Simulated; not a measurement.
# F6Cs2Zr, a composed functional: a self-consistent calculation at fixed positions

Program: an electronic-structure code (development build), plane waves with its own PAW datasets. The cell is a known structure type with other elements put in, then strained and with its atoms displaced. It was generated, and needn't be a real material.

## Input

Lengths are in Å, energies in eV and positions fractional. Keys for the starting density, mixing and convergence are left out.

```yaml
crystal:
  lattice:
    - [6.138899, 0.017158, -0.046814]
    - [-3.054591, 5.282527, -0.062688]
    - [-0.036631, -0.077788, 4.815714]
  atoms:
    - { symbol: F, position: [0.161656, 0.842648, 0.20342] }
    - { symbol: F, position: [0.166235, 0.330315, 0.198603] }
    - { symbol: F, position: [0.66625, 0.836837, 0.213357] }
    - { symbol: F, position: [0.835147, 0.159863, 0.786489] }
    - { symbol: F, position: [0.327729, 0.168131, 0.793627] }
    - { symbol: F, position: [0.840714, 0.669038, 0.794432] }
    - { symbol: Cs, position: [0.332103, 0.663478, 0.690223] }
    - { symbol: Cs, position: [0.663545, 0.325191, 0.317446] }
    - { symbol: Zr, position: [1.9e-05, 0.005128, 0.012656] }
kpoints:
  mp_grid: { grid: [4, 4, 4], shift: [0.0, 0.0, 0.5] }
magnetization:
  spin_polarized: false
scf:
  occupations: { method: gaussian, width: 0.1453 }
  lower_state_search: "off"
hamiltonian:
  pseudopotentials: { kind: paw }
  xc:
    exchange: { pbe: { weight: 1.0, kappa: 0.951, mu: 0.1552 } }
    correlation: pbesol
basis:
  ecutwfc: 420
```

## Result

- Free energy: -20228.1418 eV per cell, -2247.5713 eV per atom (its zero depends on the PAW datasets)
- Energy extrapolated to zero smearing: -20228.1418 eV per cell
- Valence electrons: 72
- k-points at the start of the run: 32
- Spin: not polarised

Electrons near each atom are the smooth valence density's integral over a sphere (radii in Å: F 0.96, Cs 1.40, Zr 1.40). The spheres may overlap, only waves up to 11 Å⁻¹ are summed, and the values aren't ionic charges.

| Atom | Electrons |
|---|---|
| F 1 | 6.75 |
| F 2 | 6.76 |
| F 3 | 6.72 |
| F 4 | 6.73 |
| F 5 | 6.72 |
| F 6 | 6.72 |
| Cs 7 | 6.72 |
| Cs 8 | 6.72 |
| Zr 9 | 10.69 |

Long-wave Fourier components of the smooth valence density, as its integral over the cell times exp(-iG·r), in electrons:

| h k l | d, Å | Re | Im |
|---|---|---|---|
| 1 0 0 | 5.321 | 9.99 | -0.25 |
| 1 -1 0 | 5.297 | 10.1 | 0.36 |
| 0 1 0 | 5.289 | 10.4 | -0.66 |
| 0 0 1 | 4.813 | 14.5 | -0.38 |
| 1 0 -1 | 3.623 | 13.5 | -0.88 |
| 0 1 -1 | 3.619 | 6.92 | 0.92 |
| 1 -1 1 | 3.568 | 13.5 | -0.56 |
| 1 -1 -1 | 3.557 | 7.31 | 0.53 |
| 1 0 1 | 3.519 | 7.27 | -0.96 |
| 0 1 1 | 3.504 | 12.9 | -1.26 |
| 2 -1 0 | 3.069 | 1.11 | -1.28 |
| 1 1 0 | 3.064 | 1.03 | 0.32 |
| 1 -2 0 | 3.051 | 1.05 | 0.58 |
| 2 0 0 | 2.661 | -12.0 | -0.15 |

This state isn't known to be the ground state.
